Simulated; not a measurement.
# Tl4AsSnS4, r2SCAN: a self-consistent calculation at fixed positions

Program: an electronic-structure code (development build), plane waves with its own PAW datasets. The cell is a crystal's, with a point defect. It was generated, and needn't be a real material.

## Input

Lengths are in Å, energies in eV and positions fractional. Keys for the starting density, mixing and convergence are left out.

```yaml
crystal:
  lattice:
    - [0.011671, 3.985319, -0.022756]
    - [5.438115, -1.976815, 0.016741]
    - [-0.053202, 2.057452, -11.371336]
  atoms:
    - { symbol: Tl, position: [0.976466, 0.785469, 0.82009] }
    - { symbol: Tl, position: [0.088539, 0.324799, 0.197605] }
    - { symbol: Tl, position: [0.914663, 0.234815, 0.615922] }
    - { symbol: Tl, position: [0.15611, 0.72869, 0.403341] }
    - { symbol: As, position: [0.469218, 0.778617, 0.965289] }
    - { symbol: Sn, position: [0.616684, 0.28631, 0.010081] }
    - { symbol: S, position: [0.257718, 0.185833, 0.759455] }
    - { symbol: S, position: [0.814286, 0.796406, 0.267922] }
    - { symbol: S, position: [0.543371, 0.790096, 0.59937] }
    - { symbol: S, position: [0.481861, 0.308345, 0.402698] }
kpoints:
  mp_grid: { grid: [5, 4, 2], shift: [0.5, 0.5, 0.5] }
magnetization:
  spin_polarized: false
scf:
  occupations: { method: methfessel_paxton, width: 0.0299 }
  lower_state_search: "off"
hamiltonian:
  pseudopotentials: { kind: paw }
  xc: r2scan
basis:
  ecutwfc: 500
```

## Result

- Free energy: -60357.6625 eV per cell, -6035.7663 eV per atom (its zero depends on the PAW datasets)
- Energy extrapolated to zero smearing: -60357.6624 eV per cell
- Valence electrons: 105
- k-points at the start of the run: 20
- Spin: not polarised

Electrons near each atom are the smooth valence density's integral over a sphere (radii in Å: Tl 1.40, As 1.40, Sn 1.40, S 1.32). The spheres may overlap, only waves up to 11 Å⁻¹ are summed, and the values aren't ionic charges.

| Atom | Electrons |
|---|---|
| Tl 1 | 11.51 |
| Tl 2 | 11.25 |
| Tl 3 | 11.30 |
| Tl 4 | 11.22 |
| As 5 | 14.09 |
| Sn 6 | 12.07 |
| S 7 | 5.48 |
| S 8 | 5.29 |
| S 9 | 5.21 |
| S 10 | 5.13 |

Long-wave Fourier components of the smooth valence density, as its integral over the cell times exp(-iG·r), in electrons:

| h k l | d, Å | Re | Im |
|---|---|---|---|
| 0 0 1 | 11.359 | 7.79 | 3.01 |
| 0 0 2 | 5.680 | 7.02 | 6.81 |
| 0 1 0 | 5.444 | -0.40 | 2.92 |
| 0 1 -1 | 4.921 | 4.85 | -8.98 |
| 0 1 1 | 4.897 | -5.03 | 11.6 |
| 0 1 -2 | 3.942 | 26.3 | 2.12 |
| 0 1 2 | 3.918 | -29.1 | 5.05 |
| 0 0 3 | 3.786 | 12.7 | 6.28 |
| 1 0 1 | 3.704 | -20.9 | 4.10 |
| 1 0 0 | 3.694 | 3.15 | -1.40 |
| 1 -1 1 | 3.693 | 2.26 | 0.59 |
| 1 -1 0 | 3.678 | -7.52 | 5.19 |
| 1 0 2 | 3.372 | -18.0 | 1.04 |
| 1 -1 2 | 3.367 | 2.58 | 1.05 |

This state isn't known to be the ground state.
